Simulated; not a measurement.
# Pd2CeSi2, a composed functional: a self-consistent calculation at fixed positions

Program: an electronic-structure code (development build), plane waves with its own PAW datasets. The cell is a known structure type with other elements put in, at an estimated volume. It was generated, and needn't be a real material.

## Input

Lengths are in Å, energies in eV and positions fractional. Keys for the starting density, mixing and convergence are left out.

```yaml
crystal:
  lattice:
    - [0.0, 4.2376969, 0.0]
    - [4.2376969, 0.0, 0.0]
    - [2.11884795, 2.11884795, -4.98632603]
  atoms:
    - { symbol: Pd, position: [0.75, 0.25, 0.5], spin: 1.0 }
    - { symbol: Pd, position: [0.25, 0.75, 0.5], spin: -1.0 }
    - { symbol: Ce, position: [0.0, 0.0, 0.0], spin: 1.0 }
    - { symbol: Si, position: [0.375, 0.375, 0.25] }
    - { symbol: Si, position: [0.625, 0.625, 0.75] }
kpoints:
  mp_grid: { grid: [5, 5, 4], shift: [0, 0, 0] }
magnetization:
  spin_polarized: true
scf:
  occupations: { method: fermi_dirac }
hamiltonian:
  pseudopotentials: { kind: paw }
  xc: { exchange: pbesol, correlation: pbesol, exx: { coeff: 0.143 } }
basis:
  ecutwfc: 420
```

## Result

- Free energy: -21590.6320 eV per cell, -4318.1264 eV per atom (its zero depends on the PAW datasets)
- Energy extrapolated to zero smearing: -21590.6105 eV per cell
- Valence electrons: 56
- k-points at the start of the run: 33
- Spin: collinear
- Total spin moment of the cell: about 1.0 μB

Electrons near each atom are the smooth valence density's integral over a sphere (radii in Å: Pd 1.40, Ce 1.40, Si 1.40). The spheres may overlap, only waves up to 11 Å⁻¹ are summed, and the values aren't ionic charges. The spin moments are the program's own, from other spheres that don't overlap.

| Atom | Electrons | Spin moment, μB |
|---|---|---|
| Pd 1 | 17.58 | -0.01 |
| Pd 2 | 17.58 | -0.01 |
| Ce 3 | 9.27 | 0.94 |
| Si 4 | 3.59 | 0.00 |
| Si 5 | 3.59 | 0.00 |

Long-wave Fourier components of the smooth valence density, as its integral over the cell times exp(-iG·r), in electrons:

| h k l | d, Å | Re | Im |
|---|---|---|---|
| 0 0 1 | 4.986 | -22.3 | 0.00 |
| 0 1 0 | 3.900 | 3.86 | 0.00 |
| 0 1 1 | 3.900 | 3.86 | 0.00 |
| 1 0 0 | 3.900 | 3.86 | 0.00 |
| 1 0 1 | 3.900 | 3.86 | 0.00 |
| 1 1 1 | 2.997 | -16.7 | 0.00 |
| 1 -1 0 | 2.997 | -16.7 | 0.00 |
| 0 1 2 | 2.615 | 4.35 | 0.00 |
| 0 1 -1 | 2.615 | 4.35 | 0.00 |
| 1 0 2 | 2.615 | 4.36 | 0.00 |
| 1 0 -1 | 2.615 | 4.37 | 0.00 |
| 1 1 0 | 2.568 | 23.6 | 0.00 |
| 1 1 2 | 2.568 | 23.5 | 0.00 |
| 1 -1 1 | 2.568 | 23.6 | 0.00 |

This state isn't known to be the ground state. An open f shell has many self-consistent states, and a run often ends in a higher one.
